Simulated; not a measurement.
# S6P2Cd2, a composed functional: a self-consistent calculation at fixed positions

Program: an electronic-structure code (development build), plane waves with its own PAW datasets. The cell is a known structure type with other elements put in, at an estimated volume. It was generated, and needn't be a real material.

## Input

Lengths are in Å, energies in eV and positions fractional. Keys for the starting density, mixing and convergence are left out.

```yaml
crystal:
  lattice:
    - [5.632055, 3.51589, 0.0]
    - [5.632055, -3.51589, 0.0]
    - [1.577347, -3.51589, -5.412973]
  atoms:
    - { symbol: S, position: [0.1818, 0.1349, 0.0469] }
    - { symbol: S, position: [0.8182, 0.8651, 0.9531] }
    - { symbol: P, position: [0.3455, 0.937, 0.4085] }
    - { symbol: P, position: [0.6545, 0.063, 0.5915] }
    - { symbol: S, position: [0.279, 0.221, 0.5] }
    - { symbol: S, position: [0.721, 0.779, 0.5] }
    - { symbol: S, position: [0.2905, 0.6485, 0.642] }
    - { symbol: S, position: [0.7095, 0.3515, 0.358] }
    - { symbol: Cd, position: [0.2715, 0.7285, 0.0] }
    - { symbol: Cd, position: [0.7285, 0.2715, 0.0] }
kpoints:
  mp_grid: { grid: [3, 4, 4], shift: [0.0, 0.0, 0.5] }
magnetization:
  spin_polarized: false
scf:
  occupations: { method: fermi_dirac, width: 0.1481 }
  lower_state_search: "off"
hamiltonian:
  pseudopotentials: { kind: paw }
  xc: { exchange: { pbe: 0.72, slater: 0.28 }, correlation: vwn5 }
basis:
  ecutwfc: 420
```

## Result

- Free energy: -23460.7695 eV per cell, -2346.0770 eV per atom (its zero depends on the PAW datasets)
- Energy extrapolated to zero smearing: -23460.5761 eV per cell
- Valence electrons: 86
- k-points at the start of the run: 24
- Spin: not polarised

Electrons near each atom are the smooth valence density's integral over a sphere (radii in Å: S 1.32, P 1.39, Cd 1.40). The spheres may overlap, only waves up to 11 Å⁻¹ are summed, and the values aren't ionic charges.

| Atom | Electrons |
|---|---|
| S 1 | 5.50 |
| S 2 | 5.50 |
| P 3 | 5.58 |
| P 4 | 5.58 |
| S 5 | 5.54 |
| S 6 | 5.54 |
| S 7 | 5.49 |
| S 8 | 5.49 |
| Cd 9 | 18.68 |
| Cd 10 | 18.68 |

Long-wave Fourier components of the smooth valence density, as its integral over the cell times exp(-iG·r), in electrons:

| h k l | d, Å | Re | Im |
|---|---|---|---|
| 0 1 1 | 5.545 | -8.90 | 0.00 |
| 1 0 0 | 5.545 | -8.90 | 0.00 |
| 0 0 1 | 5.413 | 22.6 | 0.00 |
| 1 1 0 | 5.407 | 28.8 | 0.00 |
| 1 0 -1 | 4.875 | 3.64 | 0.00 |
| 0 1 0 | 4.875 | 3.64 | 0.00 |
| 1 1 1 | 4.508 | 26.2 | 0.00 |
| 1 -1 -1 | 3.516 | -17.0 | 0.00 |
| 1 1 -1 | 3.382 | 35.5 | 0.00 |
| 0 1 2 | 3.311 | 3.74 | 0.00 |
| 1 0 1 | 3.311 | 3.74 | 0.00 |
| 1 2 1 | 3.308 | -10.9 | 0.00 |
| 2 1 0 | 3.308 | -10.9 | 0.00 |
| 1 -1 -2 | 2.949 | -22.0 | 0.00 |

This state isn't known to be the ground state.
